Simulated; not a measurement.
# Tl3Y3Be3, PBE: a self-consistent calculation at fixed positions

Program: an electronic-structure code (development build), plane waves with its own PAW datasets. The cell is a known structure type with other elements put in, at an estimated volume. It was generated, and needn't be a real material.

## Input

Lengths are in Å, energies in eV and positions fractional. Keys for the starting density, mixing and convergence are left out.

```yaml
crystal:
  lattice:
    - [3.605188, 6.244368, 0.0]
    - [-3.605188, 6.244368, 0.0]
    - [0.0, 0.0, 4.417976]
  atoms:
    - { symbol: Tl, position: [0.3333, 0.3334, 0.5] }
    - { symbol: Tl, position: [0.6667, 0.6666, 0.5] }
    - { symbol: "Y", position: [0.5712, 0.4288, 0.0] }
    - { symbol: "Y", position: [0.4288, 0.0, 0.0] }
    - { symbol: "Y", position: [0.0, 0.5712, 0.0] }
    - { symbol: Tl, position: [0.0, 0.0, 0.0] }
    - { symbol: Be, position: [0.2442, 0.7558, 0.5] }
    - { symbol: Be, position: [0.7558, 0.0, 0.5] }
    - { symbol: Be, position: [0.0, 0.2442, 0.5] }
kpoints:
  mp_grid: { grid: [3, 3, 4], shift: [0.0, 0.0, 0.5] }
magnetization:
  spin_polarized: false
scf:
  occupations: { method: fermi_dirac }
  lower_state_search: "off"
hamiltonian:
  pseudopotentials: { kind: paw }
  xc: pbe
basis:
  ecutwfc: 420
```

## Result

- Free energy: -46156.8777 eV per cell, -5128.5420 eV per atom (its zero depends on the PAW datasets)
- Energy extrapolated to zero smearing: -46156.8553 eV per cell
- Valence electrons: 78
- k-points at the start of the run: 8
- Spin: not polarised

Electrons near each atom are the smooth valence density's integral over a sphere (radii in Å: Tl 1.40, Y 1.40, Be 1.31). The spheres may overlap, only waves up to 11 Å⁻¹ are summed, and the values aren't ionic charges.

| Atom | Electrons |
|---|---|
| Tl 1 | 11.57 |
| Tl 2 | 11.57 |
| Y 3 | 8.85 |
| Y 4 | 8.85 |
| Y 5 | 8.85 |
| Tl 6 | 11.44 |
| Be 7 | 1.43 |
| Be 8 | 1.43 |
| Be 9 | 1.43 |

Long-wave Fourier components of the smooth valence density, as its integral over the cell times exp(-iG·r), in electrons:

| h k l | d, Å | Re | Im |
|---|---|---|---|
| 0 1 0 | 6.244 | -5.64 | 0.00 |
| 1 0 0 | 6.244 | -5.63 | 0.00 |
| 1 1 0 | 6.244 | -5.63 | 0.00 |
| 0 0 1 | 4.418 | 9.43 | 0.00 |
| 0 1 1 | 3.607 | 10.6 | 0.00 |
| 0 1 -1 | 3.607 | 10.6 | 0.00 |
| 1 0 1 | 3.607 | 10.6 | 0.00 |
| 1 0 -1 | 3.607 | 10.6 | 0.00 |
| 1 1 1 | 3.607 | 10.6 | 0.00 |
| 1 1 -1 | 3.607 | 10.6 | 0.00 |
| 1 2 0 | 3.605 | 16.7 | -8.77 |
| 1 -1 0 | 3.605 | 16.7 | -8.77 |
| 2 1 0 | 3.605 | 16.7 | 8.77 |
| 0 2 0 | 3.122 | 11.6 | 0.00 |

This state isn't known to be the ground state.
